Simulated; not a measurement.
# Y4Zr2Se6, PBE: a self-consistent calculation at fixed positions

Program: an electronic-structure code (development build), plane waves with its own PAW datasets. The cell is a known structure type with other elements put in, at an estimated volume. It was generated, and needn't be a real material.

## Input

Lengths are in Å, energies in eV and positions fractional. Keys for the starting density, mixing and convergence are left out.

```yaml
crystal:
  lattice:
    - [7.174208, 0.0, 0.0]
    - [3.587104, -6.2211, 0.0]
    - [2.424084, 0.0, -7.116638]
  atoms:
    - { symbol: "Y", position: [0.0, 0.0, 0.0] }
    - { symbol: "Y", position: [0.1571, 0.6858, 0.5] }
    - { symbol: "Y", position: [0.8429, 0.3142, 0.5] }
    - { symbol: Zr, position: [0.66845, 0.6631, 0.0] }
    - { symbol: Zr, position: [0.33155, 0.3369, 0.0] }
    - { symbol: "Y", position: [0.5, 0.0, 0.5] }
    - { symbol: Se, position: [0.92427, 0.6392, 0.22441] }
    - { symbol: Se, position: [0.43653, 0.6392, 0.77559] }
    - { symbol: Se, position: [0.07573, 0.3608, 0.77559] }
    - { symbol: Se, position: [0.56347, 0.3608, 0.22441] }
    - { symbol: Se, position: [0.28513, 0.0, 0.22275] }
    - { symbol: Se, position: [0.71487, 0.0, 0.77725] }
kpoints:
  mp_grid: { grid: [3, 3, 3], shift: [0.0, 0.5, 0.5] }
magnetization:
  spin_polarized: false
scf:
  occupations: { method: fermi_dirac }
  lower_state_search: "off"
hamiltonian:
  pseudopotentials: { kind: paw }
  xc: pbe
basis:
  ecutwfc: 420
```

## Result

- Free energy: -56593.1910 eV per cell, -4716.0992 eV per atom (its zero depends on the PAW datasets)
- Energy extrapolated to zero smearing: -56593.0200 eV per cell
- Valence electrons: 164
- k-points at the start of the run: 10
- Spin: not polarised

Electrons near each atom are the smooth valence density's integral over a sphere (radii in Å: Y 1.40, Zr 1.40, Se 1.40). The spheres may overlap, only waves up to 11 Å⁻¹ are summed, and the values aren't ionic charges.

| Atom | Electrons |
|---|---|
| Y 1 | 8.79 |
| Y 2 | 8.75 |
| Y 3 | 8.75 |
| Zr 4 | 9.92 |
| Zr 5 | 9.92 |
| Y 6 | 8.75 |
| Se 7 | 15.09 |
| Se 8 | 15.09 |
| Se 9 | 15.09 |
| Se 10 | 15.09 |
| Se 11 | 15.11 |
| Se 12 | 15.11 |

Long-wave Fourier components of the smooth valence density, as its integral over the cell times exp(-iG·r), in electrons:

| h k l | d, Å | Re | Im |
|---|---|---|---|
| 0 0 1 | 7.117 | 16.6 | 0.00 |
| 0 1 0 | 6.221 | -7.64 | 0.00 |
| 1 0 0 | 5.961 | -7.12 | 0.00 |
| 1 1 0 | 5.961 | -7.12 | 0.00 |
| 1 0 1 | 5.380 | -6.40 | 0.00 |
| 1 1 1 | 5.380 | -6.40 | 0.00 |
| 0 1 1 | 4.684 | -3.94 | 0.00 |
| 0 1 -1 | 4.684 | -3.94 | 0.00 |
| 1 0 -1 | 4.041 | 0.62 | 0.00 |
| 1 1 -1 | 4.041 | 0.62 | 0.00 |
| 0 0 2 | 3.558 | -29.5 | 0.00 |
| 2 1 1 | 3.540 | -3.14 | 0.00 |
| 1 2 0 | 3.539 | -1.50 | 0.00 |
| 1 -1 0 | 3.539 | -1.50 | 0.00 |

This state isn't known to be the ground state.
